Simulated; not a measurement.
# Au4Lu4, HSE06: a self-consistent calculation at fixed positions

Program: an electronic-structure code (development build), plane waves with its own PAW datasets. The cell is a known structure type with other elements put in, at an estimated volume, with no exact symmetry. It was generated, and needn't be a real material.

## Input

Lengths are in Å, energies in eV and positions fractional. Keys for the starting density, mixing and convergence are left out.

```yaml
crystal:
  lattice:
    - [7.15344899, 3.56638458, -0.01521296]
    - [-0.01484233, 7.16245381, -0.00039953]
    - [-0.00750635, -0.00019927, 3.5878794]
  atoms:
    - { symbol: Au, position: [0.000682, 0.99602, 0.993831] }
    - { symbol: Au, position: [0.999463, 0.499195, 0.00524] }
    - { symbol: Au, position: [0.495316, 0.252916, 0.003702] }
    - { symbol: Au, position: [0.495096, 0.752884, 0.023725] }
    - { symbol: Lu, position: [0.245451, 0.130543, 0.501161] }
    - { symbol: Lu, position: [0.247813, 0.625419, 0.494718] }
    - { symbol: Lu, position: [0.757528, 0.37782, 0.495133] }
    - { symbol: Lu, position: [0.75029, 0.877194, 0.49648] }
kpoints:
  mp_grid: { grid: [2, 2, 3], shift: [0, 0, 0] }
magnetization:
  spin_polarized: false
scf:
  occupations: { method: fermi_dirac }
hamiltonian:
  pseudopotentials: { kind: paw }
  xc: hse06
basis:
  ecutwfc: 420
```

## Result

The hybrid ran on the mesh above. Its free energy and density were then corrected to a 3×3×5 mesh, by adding the change that a PBE run showed between the two meshes.

- Free energy: -111544.6389 eV per cell, -13943.0799 eV per atom (its zero depends on the PAW datasets)
- Valence electrons: 176
- k-points at the start of the run: 8
- Spin: not polarised

Electrons near each atom are the smooth valence density's integral over a sphere (radii in Å: Au 1.40, Lu 1.40). The spheres may overlap, only waves up to 11 Å⁻¹ are summed, and the values aren't ionic charges.

| Atom | Electrons |
|---|---|
| Au 1 | 17.92 |
| Au 2 | 17.94 |
| Au 3 | 17.91 |
| Au 4 | 17.90 |
| Lu 5 | 22.73 |
| Lu 6 | 22.73 |
| Lu 7 | 22.72 |
| Lu 8 | 22.72 |

Long-wave Fourier components of the smooth valence density, as its integral over the cell times exp(-iG·r), in electrons:

| h k l | d, Å | Re | Im |
|---|---|---|---|
| 1 0 0 | 7.161 | 2.12 | -1.08 |
| 0 1 0 | 6.417 | -0.59 | -0.10 |
| 1 1 0 | 6.395 | -1.07 | -0.27 |
| 1 -1 0 | 3.980 | 0.04 | 0.86 |
| 2 1 0 | 3.965 | 1.22 | -1.30 |
| 0 0 1 | 3.588 | -21.3 | -3.75 |
| 1 2 0 | 3.581 | -21.0 | 3.36 |
| 2 0 0 | 3.580 | -21.1 | 1.87 |
| 1 0 -1 | 3.213 | -1.91 | -2.93 |
| 0 2 0 | 3.208 | -0.22 | 1.68 |
| 1 0 1 | 3.202 | -1.08 | 1.46 |
| 2 2 0 | 3.198 | -3.04 | 0.30 |
| 0 1 1 | 3.134 | 2.37 | 1.91 |
| 1 1 -1 | 3.132 | 2.05 | 0.38 |

This state isn't known to be the ground state.
